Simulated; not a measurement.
# Sr2PdO3, a composed functional: a self-consistent calculation at fixed positions

Program: an electronic-structure code (development build), plane waves with its own PAW datasets. The cell is a known structure type with other elements put in, at an estimated volume. It was generated, and needn't be a real material.

## Input

Lengths are in Å, energies in eV and positions fractional. Keys for the starting density, mixing and convergence are left out.

```yaml
crystal:
  lattice:
    - [0.0, 0.0, 3.758344]
    - [0.0, -3.997196, 0.0]
    - [6.532182, 1.998598, -1.879172]
  atoms:
    - { symbol: Sr, position: [0.3539, 0.3539, 0.7078] }
    - { symbol: Sr, position: [0.6461, 0.6461, 0.2922] }
    - { symbol: Pd, position: [0.0, 0.0, 0.0] }
    - { symbol: O, position: [0.0, 0.5, 0.0] }
    - { symbol: O, position: [0.1519, 0.1519, 0.3038] }
    - { symbol: O, position: [0.8481, 0.8481, 0.6962] }
kpoints:
  mp_grid: { grid: [5, 5, 3], shift: [0.5, 0.5, 0.5] }
magnetization:
  spin_polarized: false
scf:
  occupations: { method: fermi_dirac, width: 0.0792 }
  lower_state_search: "off"
hamiltonian:
  pseudopotentials: { kind: paw }
  xc: { exchange: b88, correlation: lyp }
basis:
  ecutwfc: 420
```

## Result

- Free energy: -15814.2165 eV per cell, -2635.7027 eV per atom (its zero depends on the PAW datasets)
- Energy extrapolated to zero smearing: -15814.2160 eV per cell
- Valence electrons: 56
- k-points at the start of the run: 38
- Spin: not polarised

Electrons near each atom are the smooth valence density's integral over a sphere (radii in Å: Sr 1.40, Pd 1.40, O 0.95). The spheres may overlap, only waves up to 11 Å⁻¹ are summed, and the values aren't ionic charges.

| Atom | Electrons |
|---|---|
| Sr 1 | 8.05 |
| Sr 2 | 8.05 |
| Pd 3 | 17.76 |
| O 4 | 5.71 |
| O 5 | 5.64 |
| O 6 | 5.64 |

Long-wave Fourier components of the smooth valence density, as its integral over the cell times exp(-iG·r), in electrons:

| h k l | d, Å | Re | Im |
|---|---|---|---|
| 0 0 1 | 6.532 | 13.9 | 0.00 |
| 0 1 0 | 3.822 | 7.15 | 0.00 |
| 0 1 -1 | 3.822 | 7.15 | 0.00 |
| 1 0 0 | 3.612 | 17.0 | 0.00 |
| 1 0 -1 | 3.612 | 17.0 | 0.00 |
| 0 0 2 | 3.266 | 0.70 | 0.00 |
| 0 1 1 | 2.945 | 6.74 | 0.00 |
| 0 1 -2 | 2.945 | 6.74 | 0.00 |
| 1 0 1 | 2.845 | 15.0 | 0.00 |
| 1 0 -2 | 2.845 | 15.0 | 0.00 |
| 1 1 -1 | 2.738 | 23.2 | 0.00 |
| 1 -1 0 | 2.738 | 23.2 | 0.00 |
| 1 1 0 | 2.525 | 1.26 | 0.00 |
| 1 1 -2 | 2.525 | 1.26 | 0.00 |

This state isn't known to be the ground state.
